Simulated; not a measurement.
# TeSn2, a composed functional: a self-consistent calculation at fixed positions

Program: an electronic-structure code (development build), plane waves with its own PAW datasets. The cell is a crystal's, with a point defect. It was generated, and needn't be a real material.

## Input

Lengths are in Å, energies in eV and positions fractional. Keys for the starting density, mixing and convergence are left out.

```yaml
crystal:
  lattice:
    - [-3.101526, 6.145567, 3.20077]
    - [3.115574, 0.034701, 3.145417]
    - [3.164412, 3.111295, -0.014137]
  atoms:
    - { symbol: Te, position: [0.737061, 0.314549, 0.418911] }
    - { symbol: Sn, position: [0.975435, 0.965236, 0.050057] }
    - { symbol: Sn, position: [0.499876, 0.482547, 0.013986] }
kpoints:
  mp_grid: { grid: [3, 5, 5], shift: [0.0, 0.0, 0.5] }
magnetization:
  spin_polarized: false
scf:
  occupations: { method: fermi_dirac }
  lower_state_search: "off"
hamiltonian:
  pseudopotentials: { kind: paw }
  xc:
    exchange: { pbe: { weight: 1.0, kappa: 0.991, mu: 0.1155 } }
    correlation: pbesol
basis:
  ecutwfc: 420
```

## Result

- Free energy: -18780.4492 eV per cell, -6260.1497 eV per atom (its zero depends on the PAW datasets)
- Energy extrapolated to zero smearing: -18780.4058 eV per cell
- Valence electrons: 44
- k-points at the start of the run: 38
- Spin: not polarised

Electrons near each atom are the smooth valence density's integral over a sphere (radii in Å: Te 1.40, Sn 1.40). The spheres may overlap, only waves up to 11 Å⁻¹ are summed, and the values aren't ionic charges.

| Atom | Electrons |
|---|---|
| Te 1 | 14.15 |
| Sn 2 | 12.05 |
| Sn 3 | 12.08 |

Long-wave Fourier components of the smooth valence density, as its integral over the cell times exp(-iG·r), in electrons:

| h k l | d, Å | Re | Im |
|---|---|---|---|
| 1 0 0 | 7.222 | -1.31 | 16.1 |
| 0 1 1 | 3.786 | -1.20 | 9.94 |
| 0 1 0 | 3.781 | -4.56 | -9.20 |
| 1 0 1 | 3.751 | 6.07 | -9.91 |
| 0 0 1 | 3.644 | 8.75 | -9.00 |
| 1 1 1 | 3.623 | 7.98 | -1.24 |
| 2 0 0 | 3.611 | 7.45 | 1.08 |
| 1 -1 0 | 3.569 | 8.91 | -6.60 |
| 1 1 0 | 3.166 | 25.6 | 0.83 |
| 1 -1 -1 | 3.136 | 26.3 | 1.67 |
| 2 0 1 | 3.083 | 24.0 | 5.30 |
| 1 0 -1 | 2.913 | -4.65 | -5.42 |
| 2 1 1 | 2.876 | 2.22 | -7.23 |
| 2 -1 0 | 2.824 | 4.81 | -5.92 |

This state isn't known to be the ground state.
